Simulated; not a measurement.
# Ca4Mg7As8, a composed functional: a self-consistent calculation at fixed positions

Program: an electronic-structure code (development build), plane waves with its own PAW datasets. The cell is a crystal's, with a point defect. It was generated, and needn't be a real material.

## Input

Lengths are in Å, energies in eV and positions fractional. Keys for the starting density, mixing and convergence are left out.

```yaml
crystal:
  lattice:
    - [6.417476, 3.709775, -0.007323]
    - [-4.262492, 7.392141, -0.03557]
    - [2.151709, 3.674146, 7.08564]
  atoms:
    - { symbol: Ca, position: [0.018559, 0.004283, 0.976004] }
    - { symbol: Ca, position: [0.003824, 0.509894, 0.000551] }
    - { symbol: Ca, position: [0.528124, 0.755211, 0.991753] }
    - { symbol: Ca, position: [0.484504, 0.241954, 0.993656] }
    - { symbol: Mg, position: [0.356157, 0.342606, 0.640632] }
    - { symbol: Mg, position: [0.833829, 0.109965, 0.615993] }
    - { symbol: Mg, position: [0.867769, 0.579225, 0.651602] }
    - { symbol: Mg, position: [0.155542, 0.371362, 0.368871] }
    - { symbol: Mg, position: [0.173969, 0.932901, 0.353897] }
    - { symbol: Mg, position: [0.669122, 0.644363, 0.374524] }
    - { symbol: Mg, position: [0.63129, 0.174292, 0.36837] }
    - { symbol: As, position: [0.068663, 0.193244, 0.226044] }
    - { symbol: As, position: [0.032615, 0.671673, 0.282386] }
    - { symbol: As, position: [0.548647, 0.936448, 0.241751] }
    - { symbol: As, position: [0.522597, 0.437868, 0.254378] }
    - { symbol: As, position: [0.463444, 0.572148, 0.750862] }
    - { symbol: As, position: [0.474435, 0.069529, 0.758782] }
    - { symbol: As, position: [0.976316, 0.320167, 0.769356] }
    - { symbol: As, position: [0.982105, 0.814249, 0.723189] }
kpoints:
  mp_grid: { grid: [3, 3, 3], shift: [0.5, 0.0, 0.0] }
magnetization:
  spin_polarized: false
scf:
  occupations: { method: gaussian, width: 0.1277 }
  lower_state_search: "off"
hamiltonian:
  pseudopotentials: { kind: paw }
  xc: { exchange: { rpw86: 0.45, pbe: 0.55 }, correlation: vwn5 }
basis:
  ecutwfc: 420
```

## Result

- Free energy: -60252.0922 eV per cell, -3171.1627 eV per atom (its zero depends on the PAW datasets)
- Energy extrapolated to zero smearing: -60252.0563 eV per cell
- Valence electrons: 230
- k-points at the start of the run: 14
- Spin: not polarised

Electrons near each atom are the smooth valence density's integral over a sphere (radii in Å: Ca 1.40, Mg 1.40, As 1.40). The spheres may overlap, only waves up to 11 Å⁻¹ are summed, and the values aren't ionic charges.

| Atom | Electrons |
|---|---|
| Ca 1 | 8.43 |
| Ca 2 | 8.46 |
| Ca 3 | 8.44 |
| Ca 4 | 8.56 |
| Mg 5 | 9.13 |
| Mg 6 | 9.07 |
| Mg 7 | 9.17 |
| Mg 8 | 9.18 |
| Mg 9 | 9.10 |
| Mg 10 | 9.07 |
| Mg 11 | 8.99 |
| As 12 | 14.38 |
| As 13 | 14.27 |
| As 14 | 14.20 |
| As 15 | 14.35 |
| As 16 | 14.16 |
| As 17 | 14.32 |
| As 18 | 14.33 |
| As 19 | 14.20 |

Long-wave Fourier components of the smooth valence density, as its integral over the cell times exp(-iG·r), in electrons:

| h k l | d, Å | Re | Im |
|---|---|---|---|
| 0 1 0 | 8.191 | -6.96 | -13.0 |
| 0 0 1 | 7.098 | -7.92 | -4.29 |
| 1 0 0 | 6.576 | 3.29 | 1.61 |
| 1 0 1 | 6.566 | -11.7 | -0.12 |
| 0 1 1 | 6.311 | 7.78 | -2.60 |
| 1 1 1 | 5.486 | -10.5 | -7.96 |
| 1 -1 0 | 5.483 | 9.84 | -4.12 |
| 1 1 0 | 4.833 | -12.4 | 6.36 |
| 1 -1 1 | 4.823 | -4.78 | 6.48 |
| 0 1 -1 | 4.745 | 3.05 | 5.21 |
| 0 2 0 | 4.095 | 1.34 | -10.5 |
| 0 2 1 | 4.077 | 6.59 | 5.76 |
| 1 0 -1 | 3.992 | 2.10 | -10.4 |
| 1 0 2 | 3.985 | 8.32 | -0.36 |

This state isn't known to be the ground state.
